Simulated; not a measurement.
# KMgF3, r2SCAN: a self-consistent calculation at fixed positions

Program: an electronic-structure code (development build), plane waves with its own PAW datasets. The cell matches entry 9006363 of the Crystallography Open Database, at 0.974 times its volume per atom.

## Input

Lengths are in Å, energies in eV and positions fractional. Keys for the starting density, mixing and convergence are left out.

```yaml
crystal:
  lattice:
    - [3.951052, 0.0, 0.0]
    - [0.0, 3.951052, 0.0]
    - [0.0, 0.0, 3.951052]
  atoms:
    - { symbol: K, position: [0.5, 0.5, 0.5] }
    - { symbol: Mg, position: [0.0, 0.0, 0.0] }
    - { symbol: F, position: [0.5, 0.0, 0.0] }
    - { symbol: F, position: [0.0, 0.5, 0.0] }
    - { symbol: F, position: [0.0, 0.0, 0.5] }
kpoints:
  mp_grid: { grid: [5, 5, 5], shift: [0.0, 0.0, 0.0] }
magnetization:
  spin_polarized: false
scf:
  occupations: { method: fermi_dirac, width: 0.0183 }
  lower_state_search: "off"
hamiltonian:
  pseudopotentials: { kind: paw }
  xc: r2scan
basis:
  ecutwfc: 500
```

## Result

- Free energy: -5907.3314 eV per cell, -1181.4663 eV per atom (its zero depends on the PAW datasets)
- Energy extrapolated to zero smearing: -5907.3314 eV per cell
- Valence electrons: 40
- k-points at the start of the run: 10
- Spin: not polarised

Electrons near each atom are the smooth valence density's integral over a sphere (radii in Å: K 1.40, Mg 1.40, F 0.96). The spheres may overlap, only waves up to 11 Å⁻¹ are summed, and the values aren't ionic charges.

| Atom | Electrons |
|---|---|
| K 1 | 7.87 |
| Mg 2 | 10.00 |
| F 3 | 6.80 |
| F 4 | 6.80 |
| F 5 | 6.80 |

Long-wave Fourier components of the smooth valence density, as its integral over the cell times exp(-iG·r), in electrons:

| h k l | d, Å | Re | Im |
|---|---|---|---|
| 0 0 1 | 3.951 | 7.83 | 0.00 |
| 0 1 0 | 3.951 | 7.83 | 0.00 |
| 1 0 0 | 3.951 | 7.83 | 0.00 |
| 0 1 1 | 2.794 | 6.25 | 0.00 |
| 0 1 -1 | 2.794 | 6.25 | 0.00 |
| 1 0 1 | 2.794 | 6.25 | 0.00 |
| 1 0 -1 | 2.794 | 6.25 | 0.00 |
| 1 1 0 | 2.794 | 6.25 | 0.00 |
| 1 -1 0 | 2.794 | 6.25 | 0.00 |
| 1 1 1 | 2.281 | -11.2 | 0.00 |
| 1 1 -1 | 2.281 | -11.2 | 0.00 |
| 1 -1 1 | 2.281 | -11.2 | 0.00 |
| 1 -1 -1 | 2.281 | -11.2 | 0.00 |
| 0 0 2 | 1.976 | 20.5 | 0.00 |

This state isn't known to be the ground state.
